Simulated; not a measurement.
# SmAs, r2SCAN: a self-consistent calculation at fixed positions

Program: an electronic-structure code (development build), plane waves with its own PAW datasets. The cell is a known structure type with other elements put in, then strained and with its atoms displaced. It was generated, and needn't be a real material.

## Input

Lengths are in Å, energies in eV and positions fractional. Keys for the starting density, mixing and convergence are left out.

```yaml
crystal:
  lattice:
    - [-0.030313, 2.899334, 2.996081]
    - [3.049862, 0.03203, 2.933737]
    - [3.089741, 2.87687, -0.007849]
  atoms:
    - { symbol: Sm, position: [0.026073, 0.923855, 0.062243] }
    - { symbol: As, position: [0.495777, 0.551264, 0.57999] }
kpoints:
  mp_grid: { grid: [5, 5, 5], shift: [0.0, 0.0, 0.5] }
magnetization:
  spin_polarized: false
scf:
  occupations: { method: fermi_dirac, width: 0.1277 }
hamiltonian:
  pseudopotentials: { kind: paw }
  xc: r2scan
basis:
  ecutwfc: 500
```

## Result

- Free energy: -13120.4597 eV per cell, -6560.2299 eV per atom (its zero depends on the PAW datasets)
- Energy extrapolated to zero smearing: -13120.3263 eV per cell
- Valence electrons: 31
- k-points at the start of the run: 63
- Spin: not polarised

Electrons near each atom are the smooth valence density's integral over a sphere (radii in Å: Sm 1.40, As 1.40). The spheres may overlap, only waves up to 11 Å⁻¹ are summed, and the values aren't ionic charges.

| Atom | Electrons |
|---|---|
| Sm 1 | 13.71 |
| As 2 | 14.32 |

Long-wave Fourier components of the smooth valence density, as the integral over the cell of the density times exp(-iG·r), in electrons:

| h k l | d, Å | Re | Im |
|---|---|---|---|
| 1 0 0 | 3.475 | -1.43 | -1.90 |
| 0 0 1 | 3.438 | -0.68 | 1.62 |
| 1 1 1 | 3.431 | 2.00 | 7.19 |
| 0 1 0 | 3.380 | -1.86 | 7.93 |
| 0 1 1 | 3.084 | 15.8 | -6.85 |
| 1 1 0 | 2.968 | 17.8 | -0.33 |
| 1 0 1 | 2.872 | 15.7 | -8.85 |
| 1 0 -1 | 2.164 | 12.3 | 5.16 |
| 1 2 1 | 2.114 | 8.42 | -4.59 |
| 1 1 2 | 2.106 | 6.95 | -9.68 |
| 1 -1 0 | 2.098 | 11.4 | -0.77 |
| 2 1 1 | 2.083 | 10.6 | -6.44 |
| 0 1 -1 | 2.045 | 10.5 | 5.35 |
| 1 -1 -1 | 1.854 | 0.03 | -5.99 |

This state isn't known to be the ground state. Spin polarisation was switched off, and a magnetic state may lie much lower.
